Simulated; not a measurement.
# Na4Ag2Sb2, a composed functional: a self-consistent calculation at fixed positions

Program: an electronic-structure code (development build), plane waves with its own PAW datasets. The cell is strained, with displaced atoms. It was generated, and needn't be a real material.

## Input

Lengths are in Å, energies in eV and positions fractional. Keys for the starting density, mixing and convergence are left out.

```yaml
crystal:
  lattice:
    - [4.721572, 4.012836, -0.023046]
    - [4.676824, -3.960223, -0.022707]
    - [0.028425, 0.000248, -5.799156]
  atoms:
    - { symbol: Na, position: [0.682563, 0.967829, 0.778445] }
    - { symbol: Na, position: [0.291418, 0.069158, 0.288375] }
    - { symbol: Na, position: [0.94858, 0.689364, 0.2549] }
    - { symbol: Na, position: [0.0296, 0.329777, 0.736561] }
    - { symbol: Ag, position: [0.474931, 0.426278, 0.986007] }
    - { symbol: Ag, position: [0.459681, 0.473087, 0.461831] }
    - { symbol: Sb, position: [0.241828, 0.762149, 0.773379] }
    - { symbol: Sb, position: [0.820917, 0.198397, 0.218922] }
kpoints:
  mp_grid: { grid: [3, 3, 3], shift: [0.5, 0.5, 0.5] }
magnetization:
  spin_polarized: false
scf:
  occupations: { method: gaussian, width: 0.0107 }
  lower_state_search: "off"
hamiltonian:
  pseudopotentials: { kind: paw }
  xc: { exchange: rpw86, correlation: none }
basis:
  ecutwfc: 420
```

## Result

- Free energy: -33998.0074 eV per cell, -4249.7509 eV per atom (its zero depends on the PAW datasets)
- Energy extrapolated to zero smearing: -33998.0074 eV per cell
- Valence electrons: 104
- k-points at the start of the run: 14
- Spin: not polarised

Electrons near each atom are the smooth valence density's integral over a sphere (radii in Å: Na 1.40, Ag 1.40, Sb 1.40). The spheres may overlap, only waves up to 11 Å⁻¹ are summed, and the values aren't ionic charges.

| Atom | Electrons |
|---|---|
| Na 1 | 8.25 |
| Na 2 | 8.27 |
| Na 3 | 8.24 |
| Na 4 | 8.25 |
| Ag 5 | 18.12 |
| Ag 6 | 18.04 |
| Sb 7 | 13.19 |
| Sb 8 | 13.19 |

Long-wave Fourier components of the smooth valence density, as the integral over the cell of the density times exp(-iG·r), in electrons:

| h k l | d, Å | Re | Im |
|---|---|---|---|
| 1 0 0 | 6.114 | -16.8 | -7.56 |
| 0 1 0 | 6.046 | -18.5 | -11.2 |
| 0 0 1 | 5.799 | 3.38 | -2.36 |
| 1 1 0 | 4.699 | 31.9 | 14.3 |
| 1 0 1 | 4.221 | 9.96 | 1.67 |
| 0 1 1 | 4.198 | -10.8 | -3.84 |
| 1 0 -1 | 4.194 | -11.0 | 7.58 |
| 0 1 -1 | 4.172 | 14.5 | -2.92 |
| 1 -1 0 | 3.986 | 7.24 | 2.63 |
| 1 1 1 | 3.668 | 2.86 | 3.44 |
| 1 1 -1 | 3.633 | 3.62 | 6.40 |
| 1 -1 1 | 3.285 | -21.4 | -10.6 |
| 1 -1 -1 | 3.285 | 14.7 | 7.60 |
| 2 0 0 | 3.057 | 10.2 | 16.2 |

This state isn't known to be the ground state.
